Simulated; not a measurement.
# GeRbI3, a composed functional: a self-consistent calculation at fixed positions

Program: an electronic-structure code (development build), plane waves with its own PAW datasets. The cell is strained, with displaced atoms. It was generated, and needn't be a real material.

## Input

Lengths are in Å, energies in eV and positions fractional. Keys for the starting density, mixing and convergence are left out.

```yaml
crystal:
  lattice:
    - [5.909652, 0.003915, 0.003418]
    - [0.003915, 5.908619, -0.007002]
    - [0.003418, -0.007002, 5.917078]
  atoms:
    - { symbol: Ge, position: [0.994137, 0.998836, 0.974614] }
    - { symbol: Rb, position: [0.480701, 0.485506, 0.527438] }
    - { symbol: I, position: [0.472262, 0.999019, 0.027094] }
    - { symbol: I, position: [0.008824, 0.486174, 0.987463] }
    - { symbol: I, position: [0.990472, 0.002898, 0.46374] }
kpoints:
  mp_grid: { grid: [3, 3, 3], shift: [0.0, 0.0, 0.0] }
magnetization:
  spin_polarized: false
scf:
  occupations: { method: gaussian, width: 0.0795 }
  lower_state_search: "off"
hamiltonian:
  pseudopotentials: { kind: paw }
  xc: { exchange: { b88: 0.38, rpw86: 0.62 }, correlation: lyp }
basis:
  ecutwfc: 420
```

## Result

- Free energy: -30266.3184 eV per cell, -6053.2637 eV per atom (its zero depends on the PAW datasets)
- Energy extrapolated to zero smearing: -30266.3184 eV per cell
- Valence electrons: 74
- k-points at the start of the run: 14
- Spin: not polarised

Electrons near each atom are the smooth valence density's integral over a sphere (radii in Å: Ge 1.40, Rb 1.40, I 1.40). The spheres may overlap, only waves up to 11 Å⁻¹ are summed, and the values aren't ionic charges.

| Atom | Electrons |
|---|---|
| Ge 1 | 12.55 |
| Rb 2 | 7.41 |
| I 3 | 15.10 |
| I 4 | 15.09 |
| I 5 | 15.10 |

Long-wave Fourier components of the smooth valence density, as the integral over the cell of the density times exp(-iG·r), in electrons:

| h k l | d, Å | Re | Im |
|---|---|---|---|
| 0 0 1 | 5.917 | 20.0 | -1.47 |
| 1 0 0 | 5.910 | 20.2 | -2.86 |
| 0 1 0 | 5.909 | 20.0 | -1.99 |
| 0 1 -1 | 4.186 | 3.89 | 5.04 |
| 1 0 1 | 4.184 | 4.31 | -1.48 |
| 1 1 0 | 4.181 | 4.08 | -0.45 |
| 1 0 -1 | 4.179 | 4.51 | -3.59 |
| 0 1 1 | 4.176 | 4.13 | -5.44 |
| 1 -1 0 | 4.176 | 4.29 | 1.17 |
| 1 1 -1 | 3.416 | -27.1 | -4.23 |
| 1 -1 1 | 3.416 | -27.8 | -0.05 |
| 1 1 1 | 3.413 | -28.0 | -2.47 |
| 1 -1 -1 | 3.408 | -27.1 | -1.88 |
| 0 0 2 | 2.958 | 41.2 | 4.30 |

This state isn't known to be the ground state.
